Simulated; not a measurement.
# Pb2Au4, PBE: a self-consistent calculation at fixed positions

Program: an electronic-structure code (development build), plane waves with its own PAW datasets. The cell matches entry 1510457 of the Crystallography Open Database, at 1.036 times its volume per atom.

## Input

Lengths are in Å, energies in eV and positions fractional. Keys for the starting density, mixing and convergence are left out.

```yaml
crystal:
  lattice:
    - [0.0, 4.010858, 4.010858]
    - [4.010858, 0.0, 4.010858]
    - [4.010858, 4.010858, 0.0]
  atoms:
    - { symbol: Pb, position: [0.0, 0.0, 0.0] }
    - { symbol: Pb, position: [0.25, 0.25, 0.25] }
    - { symbol: Au, position: [0.625, 0.625, 0.625] }
    - { symbol: Au, position: [0.125, 0.625, 0.625] }
    - { symbol: Au, position: [0.625, 0.625, 0.125] }
    - { symbol: Au, position: [0.625, 0.125, 0.625] }
kpoints:
  mp_grid: { grid: [4, 4, 4], shift: [0.0, 0.0, 0.0] }
magnetization:
  spin_polarized: false
scf:
  occupations: { method: fermi_dirac }
  lower_state_search: "off"
hamiltonian:
  pseudopotentials: { kind: paw }
  xc: pbe
basis:
  ecutwfc: 420
```

## Result

- Free energy: -76410.4948 eV per cell, -12735.0825 eV per atom (its zero depends on the PAW datasets)
- Energy extrapolated to zero smearing: -76410.4601 eV per cell
- Valence electrons: 104
- k-points at the start of the run: 8
- Spin: not polarised

Electrons near each atom are the smooth valence density's integral over a sphere (radii in Å: Pb 1.40, Au 1.40). The spheres may overlap, only waves up to 11 Å⁻¹ are summed, and the values aren't ionic charges.

| Atom | Electrons |
|---|---|
| Pb 1 | 11.91 |
| Pb 2 | 11.91 |
| Au 3 | 17.83 |
| Au 4 | 17.83 |
| Au 5 | 17.83 |
| Au 6 | 17.83 |

Long-wave Fourier components of the smooth valence density, as its integral over the cell times exp(-iG·r), in electrons:

| h k l | d, Å | Re | Im |
|---|---|---|---|
| 0 0 1 | 4.631 | -11.3 | 11.3 |
| 0 1 0 | 4.631 | -11.3 | 11.3 |
| 1 0 0 | 4.631 | -11.3 | 11.3 |
| 1 1 1 | 4.631 | -11.3 | -11.3 |
| 0 1 -1 | 2.836 | 14.0 | 0.00 |
| 1 0 -1 | 2.836 | 14.0 | 0.00 |
| 1 1 2 | 2.836 | 14.0 | 0.00 |
| 1 2 1 | 2.836 | 14.0 | 0.00 |
| 1 -1 0 | 2.836 | 14.0 | 0.00 |
| 2 1 1 | 2.836 | 14.0 | 0.00 |
| 0 1 2 | 2.419 | 18.9 | 18.9 |
| 0 2 1 | 2.419 | 18.9 | 18.9 |
| 1 0 2 | 2.419 | 18.9 | 18.9 |
| 1 1 -1 | 2.419 | 18.9 | -18.9 |

This state isn't known to be the ground state.
